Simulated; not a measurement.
# SBeO4, a composed functional: a self-consistent calculation at fixed positions

Program: an electronic-structure code (development build), plane waves with its own PAW datasets. The cell is strained, with displaced atoms. It was generated, and needn't be a real material.

## Input

Lengths are in Å, energies in eV and positions fractional. Keys for the starting density, mixing and convergence are left out.

```yaml
crystal:
  lattice:
    - [-0.005616, 4.47064, -0.021452]
    - [4.517699, -0.005616, -0.018766]
    - [2.270462, 2.248995, -3.462503]
  atoms:
    - { symbol: S, position: [0.006597, 0.004135, 0.992761] }
    - { symbol: Be, position: [0.736347, 0.234192, 0.521134] }
    - { symbol: O, position: [0.358116, 0.003849, 0.74411] }
    - { symbol: O, position: [0.996191, 0.107672, 0.259121] }
    - { symbol: O, position: [0.930965, 0.271718, 0.725521] }
    - { symbol: O, position: [0.753569, 0.653645, 0.236954] }
kpoints:
  mp_grid: { grid: [5, 5, 5], shift: [0.5, 0.5, 0.5] }
magnetization:
  spin_polarized: false
scf:
  occupations: { method: fermi_dirac, width: 0.0545 }
  lower_state_search: "off"
hamiltonian:
  pseudopotentials: { kind: paw }
  xc: { exchange: b88, correlation: pbe }
basis:
  ecutwfc: 420
```

## Result

- Free energy: -3273.6355 eV per cell, -545.6059 eV per atom (its zero depends on the PAW datasets)
- Energy extrapolated to zero smearing: -3273.6355 eV per cell
- Valence electrons: 32
- k-points at the start of the run: 63
- Spin: not polarised

Electrons near each atom are the smooth valence density's integral over a sphere (radii in Å: S 1.32, Be 1.31, O 0.95). The spheres may overlap, only waves up to 11 Å⁻¹ are summed, and the values aren't ionic charges.

| Atom | Electrons |
|---|---|
| S 1 | 10.47 |
| Be 2 | 4.83 |
| O 3 | 6.12 |
| O 4 | 5.98 |
| O 5 | 6.06 |
| O 6 | 6.05 |

Long-wave Fourier components of the smooth valence density, as the integral over the cell of the density times exp(-iG·r), in electrons:

| h k l | d, Å | Re | Im |
|---|---|---|---|
| 0 1 1 | 3.792 | 8.55 | 5.37 |
| 1 0 1 | 3.766 | 9.09 | -4.27 |
| 0 1 0 | 3.763 | 8.51 | -4.92 |
| 1 0 0 | 3.733 | 9.48 | 3.93 |
| 0 0 1 | 3.442 | 1.31 | 0.16 |
| 1 -1 0 | 3.182 | 3.88 | 0.48 |
| 1 1 1 | 3.174 | 3.83 | -0.81 |
| 1 1 2 | 2.348 | 1.67 | 11.2 |
| 1 -1 1 | 2.338 | 2.04 | -10.7 |
| 1 -1 -1 | 2.335 | 1.85 | 9.29 |
| 1 1 0 | 2.319 | -0.01 | -10.6 |
| 0 2 1 | 2.259 | -5.84 | 0.48 |
| 2 0 1 | 2.235 | -5.19 | 0.97 |
| 0 1 2 | 2.053 | -2.96 | 2.96 |

This state isn't known to be the ground state.
